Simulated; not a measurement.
# Au4Dy4Ge4, r2SCAN: a self-consistent calculation at fixed positions

Program: an electronic-structure code (development build), plane waves with its own PAW datasets. The cell is a known structure type with other elements put in, at an estimated volume. It was generated, and needn't be a real material.

## Input

Lengths are in Å, energies in eV and positions fractional. Keys for the starting density, mixing and convergence are left out.

```yaml
crystal:
  lattice:
    - [6.992835, 0.0, 0.0]
    - [0.0, 4.485066, 0.0]
    - [0.0, 0.0, 7.717714]
  atoms:
    - { symbol: Au, position: [0.199, 0.25, 0.09] }
    - { symbol: Au, position: [0.301, 0.75, 0.59] }
    - { symbol: Au, position: [0.699, 0.25, 0.41] }
    - { symbol: Au, position: [0.801, 0.75, 0.91] }
    - { symbol: Dy, position: [0.0, 0.25, 0.7] }
    - { symbol: Dy, position: [0.5, 0.75, 0.2] }
    - { symbol: Dy, position: [0.5, 0.25, 0.8] }
    - { symbol: Dy, position: [0.0, 0.75, 0.3] }
    - { symbol: Ge, position: [0.301, 0.25, 0.41] }
    - { symbol: Ge, position: [0.199, 0.75, 0.91] }
    - { symbol: Ge, position: [0.801, 0.25, 0.09] }
    - { symbol: Ge, position: [0.699, 0.75, 0.59] }
kpoints:
  mp_grid: { grid: [3, 4, 3], shift: [0.5, 0.0, 0.5] }
magnetization:
  spin_polarized: false
scf:
  occupations: { method: fermi_dirac, width: 0.0794 }
  lower_state_search: standard
hamiltonian:
  pseudopotentials: { kind: paw }
  xc: r2scan
basis:
  ecutwfc: 500
```

## Result

- Free energy: -112329.6313 eV per cell, -9360.8026 eV per atom (its zero depends on the PAW datasets)
- Energy extrapolated to zero smearing: -112329.1956 eV per cell
- Valence electrons: 212
- k-points at the start of the run: 12
- Spin: not polarised

Electrons near each atom are the smooth valence density's integral over a sphere (radii in Å: Au 1.40, Dy 1.40, Ge 1.40). The spheres may overlap, only waves up to 11 Å⁻¹ are summed, and the values aren't ionic charges.

| Atom | Electrons |
|---|---|
| Au 1 | 18.06 |
| Au 2 | 18.06 |
| Au 3 | 18.06 |
| Au 4 | 18.06 |
| Dy 5 | 17.88 |
| Dy 6 | 17.88 |
| Dy 7 | 17.88 |
| Dy 8 | 17.88 |
| Ge 9 | 13.14 |
| Ge 10 | 13.14 |
| Ge 11 | 13.14 |
| Ge 12 | 13.14 |

Long-wave Fourier components of the smooth valence density, as the integral over the cell of the density times exp(-iG·r), in electrons:

| h k l | d, Å | Re | Im |
|---|---|---|---|
| 1 0 1 | 5.182 | 9.36 | 0.00 |
| 1 0 -1 | 5.182 | 9.36 | 0.00 |
| 0 1 1 | 3.878 | 2.07 | 0.00 |
| 0 1 -1 | 3.878 | -2.07 | 0.00 |
| 0 0 2 | 3.859 | -4.88 | 0.00 |
| 2 0 0 | 3.496 | -20.3 | 0.00 |
| 1 1 1 | 3.391 | -8.24 | 0.00 |
| 1 1 -1 | 3.391 | -8.24 | 0.00 |
| 1 -1 1 | 3.391 | 8.24 | 0.00 |
| 1 -1 -1 | 3.391 | 8.24 | 0.00 |
| 1 0 2 | 3.379 | -8.80 | 0.00 |
| 1 0 -2 | 3.379 | 8.80 | 0.00 |
| 2 0 1 | 3.185 | -2.89 | 0.00 |
| 2 0 -1 | 3.185 | 2.89 | 0.00 |

This state isn't known to be the ground state. Spin polarisation was switched off, and a magnetic state may lie much lower.
